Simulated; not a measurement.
# Cu3P2O8, a composed functional: a self-consistent calculation at fixed positions

Program: an electronic-structure code (development build), plane waves with its own PAW datasets. The cell is strained, with displaced atoms. It was generated, and needn't be a real material.

## Input

Lengths are in Å, energies in eV and positions fractional. Keys for the starting density, mixing and convergence are left out.

```yaml
crystal:
  lattice:
    - [4.813056, 0.032477, 0.06847]
    - [1.950652, 4.792725, -0.06553]
    - [0.416866, 1.722777, 5.820849]
  atoms:
    - { symbol: Cu, position: [0.019243, 0.006003, 0.988118] }
    - { symbol: Cu, position: [0.274514, 0.272202, 0.289864] }
    - { symbol: Cu, position: [0.738805, 0.763061, 0.714934] }
    - { symbol: P, position: [0.326889, 0.358575, 0.757528] }
    - { symbol: P, position: [0.650948, 0.646024, 0.247496] }
    - { symbol: O, position: [0.855851, 0.322998, 0.343774] }
    - { symbol: O, position: [0.148714, 0.645613, 0.676198] }
    - { symbol: O, position: [0.378274, 0.658301, 0.170443] }
    - { symbol: O, position: [0.661862, 0.343582, 0.823452] }
    - { symbol: O, position: [0.213206, 0.255506, 0.987959] }
    - { symbol: O, position: [0.783612, 0.755269, 0.994691] }
    - { symbol: O, position: [0.36102, 0.152525, 0.651614] }
    - { symbol: O, position: [0.614763, 0.837285, 0.364177] }
kpoints:
  mp_grid: { grid: [4, 4, 3], shift: [0.5, 0.5, 0.5] }
magnetization:
  spin_polarized: false
scf:
  occupations: { method: cold, width: 0.0136 }
  lower_state_search: "off"
hamiltonian:
  pseudopotentials: { kind: paw }
  xc:
    exchange: { pbe: { weight: 1.0, kappa: 0.743, mu: 0.2538 } }
    correlation: pbe
basis:
  ecutwfc: 420
```

## Result

- Free energy: -25985.7281 eV per cell, -1998.9022 eV per atom (its zero depends on the PAW datasets)
- Energy extrapolated to zero smearing: -25985.7283 eV per cell
- Valence electrons: 115
- k-points at the start of the run: 24
- Spin: not polarised

Electrons near each atom are the smooth valence density's integral over a sphere (radii in Å: Cu 1.40, P 1.39, O 0.95). The spheres may overlap, only waves up to 11 Å⁻¹ are summed, and the values aren't ionic charges.

| Atom | Electrons |
|---|---|
| Cu 1 | 18.82 |
| Cu 2 | 18.73 |
| Cu 3 | 19.33 |
| P 4 | 11.71 |
| P 5 | 11.37 |
| O 6 | 5.85 |
| O 7 | 6.13 |
| O 8 | 6.07 |
| O 9 | 5.76 |
| O 10 | 6.03 |
| O 11 | 5.92 |
| O 12 | 6.15 |
| O 13 | 6.16 |

Long-wave Fourier components of the smooth valence density, as its integral over the cell times exp(-iG·r), in electrons:

| h k l | d, Å | Re | Im |
|---|---|---|---|
| 0 0 1 | 5.847 | 13.2 | 2.80 |
| 0 1 0 | 4.610 | 6.29 | -0.86 |
| 1 0 0 | 4.445 | 4.47 | -1.82 |
| 0 1 1 | 4.201 | -7.12 | 4.24 |
| 1 1 0 | 4.049 | -23.5 | 0.26 |
| 1 1 1 | 3.714 | 11.2 | -4.04 |
| 1 0 -1 | 3.581 | 36.8 | -5.46 |
| 1 0 1 | 3.498 | -3.83 | 2.30 |
| 0 1 -1 | 3.228 | 31.2 | -3.46 |
| 1 1 -1 | 3.042 | 28.3 | -1.64 |
| 0 0 2 | 2.923 | -17.0 | 4.48 |
| 0 1 2 | 2.831 | 38.6 | 0.21 |
| 1 -1 0 | 2.728 | 42.8 | 2.76 |
| 1 -1 -1 | 2.653 | 5.67 | -2.24 |

This state isn't known to be the ground state.
